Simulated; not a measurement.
# Cd2Se, PBE: a self-consistent calculation at fixed positions

Program: an electronic-structure code (development build), plane waves with its own PAW datasets. The cell is disordered. It was generated, and needn't be a real material.

## Input

Lengths are in Å, energies in eV and positions fractional. Keys for the starting density, mixing and convergence are left out.

```yaml
crystal:
  lattice:
    - [3.817154, -0.089939, 0.281315]
    - [-0.3279, 4.220176, 0.409387]
    - [0.066806, -0.470891, 4.493154]
  atoms:
    - { symbol: Cd, position: [0.68043, 0.68742, 0.363784] }
    - { symbol: Cd, position: [0.232017, 0.841254, 0.887536] }
    - { symbol: Se, position: [0.140867, 0.220753, 0.402623] }
kpoints:
  mp_grid: { grid: [5, 4, 4], shift: [0.5, 0.0, 0.0] }
magnetization:
  spin_polarized: false
scf:
  occupations: { method: fermi_dirac }
  lower_state_search: "off"
hamiltonian:
  pseudopotentials: { kind: paw }
  xc: pbe
basis:
  ecutwfc: 420
```

## Result

- Free energy: -21978.2053 eV per cell, -7326.0684 eV per atom (its zero depends on the PAW datasets)
- Energy extrapolated to zero smearing: -21978.1897 eV per cell
- Valence electrons: 56
- k-points at the start of the run: 42
- Spin: not polarised

Electrons near each atom are the smooth valence density's integral over a sphere (radii in Å: Cd 1.40, Se 1.40). The spheres may overlap, only waves up to 11 Å⁻¹ are summed, and the values aren't ionic charges.

| Atom | Electrons |
|---|---|
| Cd 1 | 18.73 |
| Cd 2 | 18.66 |
| Se 3 | 15.00 |

Long-wave Fourier components of the smooth valence density, as its integral over the cell times exp(-iG·r), in electrons:

| h k l | d, Å | Re | Im |
|---|---|---|---|
| 0 0 1 | 4.500 | -9.12 | -9.35 |
| 0 1 0 | 4.234 | 4.92 | 15.6 |
| 1 0 0 | 3.796 | 3.04 | -10.9 |
| 0 1 -1 | 3.084 | 11.6 | 1.82 |
| 0 1 1 | 3.083 | 3.20 | 17.0 |
| 1 0 1 | 3.039 | 12.3 | -10.0 |
| 1 -1 0 | 2.967 | 12.5 | -2.63 |
| 1 0 -1 | 2.781 | -13.1 | -11.9 |
| 1 1 0 | 2.705 | -3.75 | -22.5 |
| 1 -1 1 | 2.561 | -13.8 | -29.7 |
| 1 -1 -1 | 2.400 | -28.1 | 9.43 |
| 1 1 1 | 2.386 | 10.4 | 23.0 |
| 1 1 -1 | 2.256 | 23.1 | -7.82 |
| 0 0 2 | 2.250 | 3.11 | 29.0 |

This state isn't known to be the ground state.
